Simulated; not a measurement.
# Ru4O8Sn2, r2SCAN: a self-consistent calculation at fixed positions

Program: an electronic-structure code (development build), plane waves with its own PAW datasets. The cell is a known structure type with other elements put in, then strained and with its atoms displaced. It was generated, and needn't be a real material.

## Input

Lengths are in Å, energies in eV and positions fractional. Keys for the starting density, mixing and convergence are left out.

```yaml
crystal:
  lattice:
    - [-0.091006, 4.452933, 4.468963]
    - [4.491055, -0.026238, 4.404195]
    - [4.463956, 4.361066, 0.000861]
  atoms:
    - { symbol: Ru, position: [0.613104, 0.623774, 0.621927] }
    - { symbol: Ru, position: [0.132225, 0.611058, 0.626045] }
    - { symbol: Ru, position: [0.627191, 0.612348, 0.120834] }
    - { symbol: Ru, position: [0.62402, 0.123142, 0.622795] }
    - { symbol: O, position: [0.3758, 0.365596, 0.398065] }
    - { symbol: O, position: [0.37613, 0.877387, 0.868183] }
    - { symbol: O, position: [0.387336, 0.380886, 0.849465] }
    - { symbol: O, position: [0.878705, 0.378382, 0.862648] }
    - { symbol: O, position: [0.875757, 0.374478, 0.372821] }
    - { symbol: O, position: [0.868149, 0.85691, 0.895851] }
    - { symbol: O, position: [0.372758, 0.864531, 0.381015] }
    - { symbol: O, position: [0.865366, 0.879444, 0.378778] }
    - { symbol: Sn, position: [0.991485, 0.00018, 0.004705] }
    - { symbol: Sn, position: [0.236552, 0.256372, 0.24879] }
kpoints:
  mp_grid: { grid: [4, 4, 4], shift: [0.0, 0.5, 0.5] }
magnetization:
  spin_polarized: false
scf:
  occupations: { method: fermi_dirac, width: 0.0123 }
  lower_state_search: "off"
hamiltonian:
  pseudopotentials: { kind: paw }
  xc: r2scan
basis:
  ecutwfc: 500
```

## Result

- Free energy: -40177.4349 eV per cell, -2869.8168 eV per atom (its zero depends on the PAW datasets)
- Energy extrapolated to zero smearing: -40177.4296 eV per cell
- Valence electrons: 140
- k-points at the start of the run: 32
- Spin: not polarised

Electrons near each atom are the smooth valence density's integral over a sphere (radii in Å: Ru 1.40, O 0.95, Sn 1.40). The spheres may overlap, only waves up to 11 Å⁻¹ are summed, and the values aren't ionic charges.

| Atom | Electrons |
|---|---|
| Ru 1 | 14.99 |
| Ru 2 | 15.00 |
| Ru 3 | 14.90 |
| Ru 4 | 14.98 |
| O 5 | 5.71 |
| O 6 | 5.68 |
| O 7 | 5.72 |
| O 8 | 5.72 |
| O 9 | 5.74 |
| O 10 | 5.72 |
| O 11 | 5.69 |
| O 12 | 5.73 |
| Sn 13 | 12.93 |
| Sn 14 | 12.73 |

Long-wave Fourier components of the smooth valence density, as its integral over the cell times exp(-iG·r), in electrons:

| h k l | d, Å | Re | Im |
|---|---|---|---|
| 1 0 0 | 5.244 | -8.33 | 7.81 |
| 0 1 0 | 5.143 | -10.0 | 6.55 |
| 1 1 1 | 5.105 | -8.25 | -8.46 |
| 0 0 1 | 5.102 | -8.91 | 8.52 |
| 0 1 1 | 4.521 | 0.84 | 0.01 |
| 1 1 0 | 4.436 | 0.46 | 0.06 |
| 1 0 1 | 4.419 | 3.89 | -0.71 |
| 1 -1 0 | 3.203 | 16.8 | 2.50 |
| 1 0 -1 | 3.189 | 16.8 | 4.88 |
| 2 1 1 | 3.153 | 16.7 | 1.78 |
| 1 2 1 | 3.144 | 16.6 | 0.71 |
| 1 1 2 | 3.119 | 16.9 | 0.44 |
| 0 1 -1 | 3.108 | 16.4 | 2.78 |
| 1 -1 -1 | 2.751 | 20.3 | 17.9 |

This state isn't known to be the ground state.
